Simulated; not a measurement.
# CoF3, r2SCAN +U: a self-consistent calculation at fixed positions

Program: an electronic-structure code (development build), plane waves with its own PAW datasets. The cell is a known structure type with other elements put in, at an estimated volume. It was generated, and needn't be a real material.

## Input

Lengths are in Å, energies in eV and positions fractional. Keys for the starting density, mixing and convergence are left out.

```yaml
crystal:
  lattice:
    - [3.80243291, 0.0, 0.0]
    - [0.0, 3.80243291, 0.0]
    - [0.0, 0.0, 3.80243291]
  atoms:
    - { symbol: Co, position: [0.0, 0.0, 0.0], spin: 4.0 }
    - { symbol: F, position: [0.5, 0.0, 0.0] }
    - { symbol: F, position: [0.0, 0.5, 0.0] }
    - { symbol: F, position: [0.0, 0.0, 0.5] }
kpoints:
  mp_grid: { grid: [5, 5, 5], shift: [0.0, 0.0, 0.0] }
magnetization:
  spin_polarized: true
scf:
  occupations: { method: fermi_dirac, width: 0.0213 }
hamiltonian:
  pseudopotentials: { kind: paw }
  xc: r2scan
  hubbard:
    projectors: all-electron-ortho-atomic
    sites: [{ species: Co, l: d, u_eff: 3.13 }]
basis:
  ecutwfc: 500
```

## Result

- Free energy: -7559.4083 eV per cell, -1889.8521 eV per atom (its zero depends on the PAW datasets)
- Energy extrapolated to zero smearing: -7559.4083 eV per cell
- Valence electrons: 38
- k-points at the start of the run: 63 (the crystal's symmetry wasn't imposed)
- Spin: collinear
- Total spin moment of the cell: about 4.0 μB

Electrons near each atom are the smooth valence density's integral over a sphere (radii in Å: Co 1.39, F 0.96). The spheres may overlap, only waves up to 11 Å⁻¹ are summed, and the values aren't ionic charges. The spin moments are the program's own, from other spheres that don't overlap.

| Atom | Electrons | Spin moment, μB |
|---|---|---|
| Co 1 | 17.03 | 3.24 |
| F 2 | 6.77 | 0.19 |
| F 3 | 6.78 | 0.16 |
| F 4 | 6.77 | 0.19 |

Eigenvalues of the Hubbard occupation matrices (spin up; spin down):

- Co 1 3d: 0.99 0.99 0.99 0.99 1.00; 0.10 0.12 0.20 0.21 1.00

Long-wave Fourier components of the smooth valence density, as the integral over the cell of the density times exp(-iG·r), in electrons:

| h k l | d, Å | Re | Im |
|---|---|---|---|
| 0 0 1 | 3.802 | 19.4 | 0.00 |
| 0 1 0 | 3.802 | 19.3 | 0.00 |
| 1 0 0 | 3.802 | 19.4 | 0.00 |
| 0 1 1 | 2.689 | 6.29 | 0.00 |
| 0 1 -1 | 2.689 | 6.29 | 0.00 |
| 1 0 1 | 2.689 | 6.41 | 0.00 |
| 1 0 -1 | 2.689 | 6.25 | 0.00 |
| 1 1 0 | 2.689 | 6.29 | 0.00 |
| 1 -1 0 | 2.689 | 6.29 | 0.00 |
| 1 1 1 | 2.195 | -2.99 | 0.00 |
| 1 1 -1 | 2.195 | -3.09 | 0.00 |
| 1 -1 1 | 2.195 | -2.99 | 0.00 |
| 1 -1 -1 | 2.195 | -3.09 | 0.00 |
| 0 0 2 | 1.901 | 20.5 | 0.00 |

This state isn't known to be the ground state.
